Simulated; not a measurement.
# LuTe2Rb, r2SCAN: a self-consistent calculation at fixed positions

Program: an electronic-structure code (development build), plane waves with its own PAW datasets. The cell is a known structure type with other elements put in, then strained and with its atoms displaced. It was generated, and needn't be a real material.

## Input

Lengths are in Å, energies in eV and positions fractional. Keys for the starting density, mixing and convergence are left out.

```yaml
crystal:
  lattice:
    - [2.204881, 3.837369, 0.008718]
    - [-2.197488, 3.833101, -0.005352]
    - [-2.17435, 1.27981, 8.056873]
  atoms:
    - { symbol: Lu, position: [0.541681, 0.979011, 0.502002] }
    - { symbol: Te, position: [0.171242, 0.533606, 0.67548] }
    - { symbol: Te, position: [0.768906, 0.508836, 0.289684] }
    - { symbol: Rb, position: [0.015956, 0.015786, 0.993738] }
kpoints:
  mp_grid: { grid: [5, 5, 3], shift: [0.0, 0.0, 0.5] }
magnetization:
  spin_polarized: false
scf:
  occupations: { method: fermi_dirac }
  lower_state_search: "off"
hamiltonian:
  pseudopotentials: { kind: paw }
  xc: r2scan
basis:
  ecutwfc: 500
```

## Result

- Free energy: -32016.8307 eV per cell, -8004.2077 eV per atom (its zero depends on the PAW datasets)
- Energy extrapolated to zero smearing: -32016.8307 eV per cell
- Valence electrons: 66
- k-points at the start of the run: 38
- Spin: not polarised

Electrons near each atom are the smooth valence density's integral over a sphere (radii in Å: Lu 1.40, Te 1.40, Rb 1.40). The spheres may overlap, only waves up to 11 Å⁻¹ are summed, and the values aren't ionic charges.

| Atom | Electrons |
|---|---|
| Lu 1 | 22.89 |
| Te 2 | 14.39 |
| Te 3 | 14.27 |
| Rb 4 | 7.49 |

Long-wave Fourier components of the smooth valence density, as its integral over the cell times exp(-iG·r), in electrons:

| h k l | d, Å | Re | Im |
|---|---|---|---|
| 0 0 1 | 8.063 | -25.8 | -0.58 |
| 0 0 2 | 4.032 | 7.97 | -3.89 |
| 1 1 0 | 3.787 | -19.0 | 1.17 |
| 1 0 0 | 3.778 | -6.51 | 5.74 |
| 0 1 1 | 3.765 | -7.47 | -2.77 |
| 1 1 1 | 3.657 | 5.73 | -6.55 |
| 0 1 0 | 3.644 | 2.09 | 4.92 |
| 1 0 -1 | 3.638 | 1.49 | -7.16 |
| 1 0 1 | 3.239 | 36.9 | -0.45 |
| 1 1 -1 | 3.237 | 42.2 | -4.28 |
| 0 1 2 | 3.219 | 38.3 | 3.21 |
| 1 1 2 | 3.007 | 1.95 | 6.32 |
| 0 1 -1 | 3.003 | -5.10 | -5.00 |
| 1 0 -2 | 2.990 | -5.06 | 3.11 |

This state isn't known to be the ground state.
